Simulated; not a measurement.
# Mn3CdN, PBE: a self-consistent calculation at fixed positions

Program: an electronic-structure code (development build), plane waves with its own PAW datasets. The cell is a known structure type with other elements put in, then strained and with its atoms displaced. It was generated, and needn't be a real material.

## Input

Lengths are in Å, energies in eV and positions fractional. Keys for the starting density, mixing and convergence are left out.

```yaml
crystal:
  lattice:
    - [4.137968, 0.030759, -0.07337]
    - [0.030759, 4.146715, 0.035275]
    - [-0.07337, 0.035275, 4.114971]
  atoms:
    - { symbol: Mn, position: [0.975639, 0.508289, 0.482065] }
    - { symbol: Mn, position: [0.516766, 0.992404, 0.519574] }
    - { symbol: Mn, position: [0.517122, 0.511617, 0.024883] }
    - { symbol: Cd, position: [0.996683, 0.975793, 0.991201] }
    - { symbol: "N", position: [0.518637, 0.46494, 0.502541] }
kpoints:
  mp_grid: { grid: [4, 4, 5], shift: [0.0, 0.5, 0.0] }
magnetization:
  spin_polarized: false
scf:
  occupations: { method: fermi_dirac }
  lower_state_search: "off"
hamiltonian:
  pseudopotentials: { kind: paw }
  xc: pbe
basis:
  ecutwfc: 420
```

## Result

- Free energy: -20333.0495 eV per cell, -4066.6099 eV per atom (its zero depends on the PAW datasets)
- Energy extrapolated to zero smearing: -20332.8806 eV per cell
- Valence electrons: 70
- k-points at the start of the run: 40
- Spin: not polarised

Electrons near each atom are the smooth valence density's integral over a sphere (radii in Å: Mn 1.40, Cd 1.40, N 1.02). The spheres may overlap, only waves up to 11 Å⁻¹ are summed, and the values aren't ionic charges.

| Atom | Electrons |
|---|---|
| Mn 1 | 14.59 |
| Mn 2 | 14.52 |
| Mn 3 | 14.54 |
| Cd 4 | 18.86 |
| N 5 | 4.93 |

Long-wave Fourier components of the smooth valence density, as its integral over the cell times exp(-iG·r), in electrons:

| h k l | d, Å | Re | Im |
|---|---|---|---|
| 0 1 0 | 4.146 | -0.21 | 3.67 |
| 1 0 0 | 4.136 | -0.14 | 5.29 |
| 0 0 1 | 4.113 | -0.16 | -0.85 |
| 1 0 -1 | 2.970 | 6.30 | -1.58 |
| 1 1 0 | 2.951 | 5.95 | 0.31 |
| 0 1 1 | 2.946 | 6.18 | 7.19 |
| 1 -1 0 | 2.906 | 6.22 | -3.72 |
| 0 1 -1 | 2.894 | 6.05 | -2.24 |
| 1 0 1 | 2.865 | 6.49 | -1.77 |
| 1 -1 -1 | 2.416 | 35.1 | 0.44 |
| 1 1 -1 | 2.412 | 35.1 | 1.26 |
| 1 1 1 | 2.383 | 33.7 | -0.34 |
| 1 -1 1 | 2.333 | 33.4 | -1.20 |
| 0 2 0 | 2.073 | 34.3 | 2.63 |

This state isn't known to be the ground state.
